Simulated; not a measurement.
# GdCuGa3, PBE +U: a self-consistent calculation at fixed positions

Program: an electronic-structure code (development build), plane waves with its own PAW datasets. The cell is strained, with displaced atoms. It was generated, and needn't be a real material.

## Input

Lengths are in Å, energies in eV and positions fractional. Keys for the starting density, mixing and convergence are left out.

```yaml
crystal:
  lattice:
    - [0.016336, 4.227312, -0.011633]
    - [4.352822, 0.016336, 0.113448]
    - [2.039531, 2.136698, -5.287463]
  atoms:
    - { symbol: Gd, position: [0.124011, 0.119685, 0.755765], spin: 0.0 }
    - { symbol: Cu, position: [0.509224, 0.523699, 0.960983], spin: -3.0 }
    - { symbol: Ga, position: [0.872629, 0.350839, 0.264763] }
    - { symbol: Ga, position: [0.383591, 0.877183, 0.260051] }
    - { symbol: Ga, position: [0.719402, 0.73293, 0.544932] }
kpoints:
  mp_grid: { grid: [5, 5, 4], shift: [0.5, 0.0, 0.5] }
magnetization:
  spin_polarized: true
scf:
  occupations: { method: fermi_dirac }
  lower_state_search: "off"
hamiltonian:
  pseudopotentials: { kind: paw }
  xc: pbe
  hubbard:
    projectors: all-electron-ortho-atomic
    sites:
      - { species: Cu, l: d, u_eff: 5.03 }
      - { species: Gd, l: f, u_eff: 3.63 }
basis:
  ecutwfc: 420
```

## Result

- Free energy: -27307.7455 eV per cell, -5461.5491 eV per atom (its zero depends on the PAW datasets)
- Valence electrons: 76
- Spin: collinear
- Total spin moment of the cell: about -7.2 μB

Electrons near each atom are the smooth valence density's integral over a sphere (radii in Å: Gd 1.40, Cu 1.40, Ga 1.40). The spheres may overlap, only waves up to 11 Å⁻¹ are summed, and the values aren't ionic charges. The spin moments are the program's own, from other spheres that don't overlap.

| Atom | Electrons | Spin moment, μB |
|---|---|---|
| Gd 1 | 15.59 | -7.11 |
| Cu 2 | 18.71 | 0.00 |
| Ga 3 | 12.02 | 0.01 |
| Ga 4 | 12.02 | 0.01 |
| Ga 5 | 12.33 | 0.01 |

Long-wave Fourier components of the smooth valence density, as its integral over the cell times exp(-iG·r), in electrons:

| h k l | d, Å | Re | Im |
|---|---|---|---|
| 0 0 1 | 5.333 | 4.69 | -0.65 |
| 0 1 0 | 4.103 | -6.59 | 2.93 |
| 0 1 1 | 3.953 | -10.0 | -3.85 |
| 1 0 1 | 3.938 | -7.38 | -4.45 |
| 1 0 0 | 3.922 | -9.70 | 2.78 |
| 1 1 1 | 3.043 | 16.0 | 1.28 |
| 1 -1 0 | 3.019 | 15.8 | 3.45 |
| 0 1 -1 | 2.827 | -15.2 | -8.69 |
| 1 0 2 | 2.729 | -15.7 | 9.19 |
| 1 0 -1 | 2.713 | -16.3 | -11.0 |
| 0 1 2 | 2.683 | -16.1 | 10.5 |
| 1 1 0 | 2.681 | 6.57 | -31.5 |
| 1 -1 1 | 2.675 | 8.08 | 32.2 |
| 0 0 2 | 2.666 | -6.61 | 5.27 |

This state isn't known to be the ground state.
